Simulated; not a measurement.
# Br6I2Rb2, PBE: a self-consistent calculation at fixed positions

Program: an electronic-structure code (development build), plane waves with its own PAW datasets. The cell is a known structure type with other elements put in, at an estimated volume. It was generated, and needn't be a real material.

## Input

Lengths are in Å, energies in eV and positions fractional. Keys for the starting density, mixing and convergence are left out.

```yaml
crystal:
  lattice:
    - [0.0, 7.541622, 0.0]
    - [3.298072, -3.770811, 5.724146]
    - [5.573199, 3.770811, -5.724146]
  atoms:
    - { symbol: Br, position: [0.2923, 0.2137, 0.6291] }
    - { symbol: Br, position: [0.7077, 0.7863, 0.3709] }
    - { symbol: I, position: [0.0, 0.0, 0.0] }
    - { symbol: Rb, position: [0.7662, 0.278, 0.7456] }
    - { symbol: Rb, position: [0.2338, 0.722, 0.2544] }
    - { symbol: I, position: [0.5, 0.5, 0.5] }
    - { symbol: Br, position: [0.2797, 0.2502, 0.1638] }
    - { symbol: Br, position: [0.1933, 0.7498, 0.8362] }
    - { symbol: Br, position: [0.7203, 0.7498, 0.8362] }
    - { symbol: Br, position: [0.8067, 0.2502, 0.1638] }
kpoints:
  mp_grid: { grid: [3, 3, 3], shift: [0.0, 0.0, 0.0] }
magnetization:
  spin_polarized: false
scf:
  occupations: { method: fermi_dirac, width: 0.1159 }
  lower_state_search: "off"
hamiltonian:
  pseudopotentials: { kind: paw }
  xc: pbe
basis:
  ecutwfc: 420
```

## Result

- Free energy: -38265.0586 eV per cell, -3826.5059 eV per atom (its zero depends on the PAW datasets)
- Energy extrapolated to zero smearing: -38265.0584 eV per cell
- Valence electrons: 94
- k-points at the start of the run: 10
- Spin: not polarised

Electrons near each atom are the smooth valence density's integral over a sphere (radii in Å: Br 1.40, I 1.40, Rb 1.40). The spheres may overlap, only waves up to 11 Å⁻¹ are summed, and the values aren't ionic charges.

| Atom | Electrons |
|---|---|
| Br 1 | 6.23 |
| Br 2 | 6.23 |
| I 3 | 15.14 |
| Rb 4 | 7.42 |
| Rb 5 | 7.42 |
| I 6 | 15.29 |
| Br 7 | 6.11 |
| Br 8 | 6.11 |
| Br 9 | 6.11 |
| Br 10 | 6.11 |

Long-wave Fourier components of the smooth valence density, as its integral over the cell times exp(-iG·r), in electrons:

| h k l | d, Å | Re | Im |
|---|---|---|---|
| 0 0 1 | 7.687 | 3.68 | 0.00 |
| 0 1 0 | 6.356 | -0.03 | 0.00 |
| 1 0 0 | 6.298 | 0.14 | 0.00 |
| 1 -1 1 | 6.298 | 0.14 | 0.00 |
| 0 1 -1 | 5.724 | 24.5 | 0.00 |
| 1 0 1 | 5.699 | 25.2 | 0.00 |
| 1 -1 0 | 5.699 | 25.2 | 0.00 |
| 0 1 1 | 4.351 | 26.4 | 0.00 |
| 1 0 -1 | 4.324 | 33.5 | 0.00 |
| 1 -1 2 | 4.324 | 33.5 | 0.00 |
| 0 0 2 | 3.843 | 5.10 | 0.00 |
| 1 1 0 | 3.803 | 25.4 | 0.00 |
| 1 -2 1 | 3.803 | 25.4 | 0.00 |
| 0 1 -2 | 3.776 | 24.1 | 0.00 |

This state isn't known to be the ground state.
